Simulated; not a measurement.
# Ti2Gd2Si2, a composed functional: a self-consistent calculation at fixed positions

Program: an electronic-structure code (development build), plane waves with its own PAW datasets. The cell matches entry 1521559 of the Crystallography Open Database, at 0.973 times its volume per atom.

## Input

Lengths are in Å, energies in eV and positions fractional. Keys for the starting density, mixing and convergence are left out.

```yaml
crystal:
  lattice:
    - [4.009689, 0.0, 0.0]
    - [0.0, 4.009689, 0.0]
    - [0.0, 0.0, 7.571434]
  atoms:
    - { symbol: Ti, position: [0.75, 0.25, 0.0] }
    - { symbol: Ti, position: [0.25, 0.75, 0.0] }
    - { symbol: Gd, position: [0.25, 0.25, 0.651] }
    - { symbol: Gd, position: [0.75, 0.75, 0.349] }
    - { symbol: Si, position: [0.25, 0.25, 0.244] }
    - { symbol: Si, position: [0.75, 0.75, 0.756] }
kpoints:
  mp_grid: { grid: [5, 5, 3], shift: [0.5, 0.5, 0.0] }
magnetization:
  spin_polarized: false
scf:
  occupations: { method: fermi_dirac }
  lower_state_search: "off"
hamiltonian:
  pseudopotentials: { kind: paw }
  xc: { exchange: { rpbe: 0.56, b88: 0.44 }, correlation: lda }
basis:
  ecutwfc: 420
```

## Result

- Free energy: -25200.3379 eV per cell, -4200.0563 eV per atom (its zero depends on the PAW datasets)
- Energy extrapolated to zero smearing: -25199.7923 eV per cell
- Valence electrons: 68
- k-points at the start of the run: 12
- Spin: not polarised

Electrons near each atom are the smooth valence density's integral over a sphere (radii in Å: Ti 1.40, Gd 1.40, Si 1.40). The spheres may overlap, only waves up to 11 Å⁻¹ are summed, and the values aren't ionic charges.

| Atom | Electrons |
|---|---|
| Ti 1 | 10.95 |
| Ti 2 | 10.95 |
| Gd 3 | 15.97 |
| Gd 4 | 15.97 |
| Si 5 | 3.56 |
| Si 6 | 3.56 |

Long-wave Fourier components of the smooth valence density, as its integral over the cell times exp(-iG·r), in electrons:

| h k l | d, Å | Re | Im |
|---|---|---|---|
| 0 0 1 | 7.571 | 3.31 | 0.00 |
| 0 0 2 | 3.786 | 5.15 | 0.00 |
| 0 1 1 | 3.543 | 16.1 | 0.00 |
| 0 1 -1 | 3.543 | -16.1 | 0.00 |
| 1 0 1 | 3.543 | 16.1 | 0.00 |
| 1 0 -1 | 3.543 | -16.1 | 0.00 |
| 1 1 0 | 2.835 | -8.20 | 0.00 |
| 1 -1 0 | 2.835 | 8.20 | 0.00 |
| 0 1 2 | 2.753 | -18.6 | 0.00 |
| 0 1 -2 | 2.753 | 18.6 | 0.00 |
| 1 0 2 | 2.753 | -18.6 | 0.00 |
| 1 0 -2 | 2.753 | 18.6 | 0.00 |
| 1 1 1 | 2.655 | 24.2 | 0.00 |
| 1 1 -1 | 2.655 | 24.2 | 0.00 |

A later search on this cell and these settings reached a state 30 meV per atom lower, so the state above isn't the ground state.
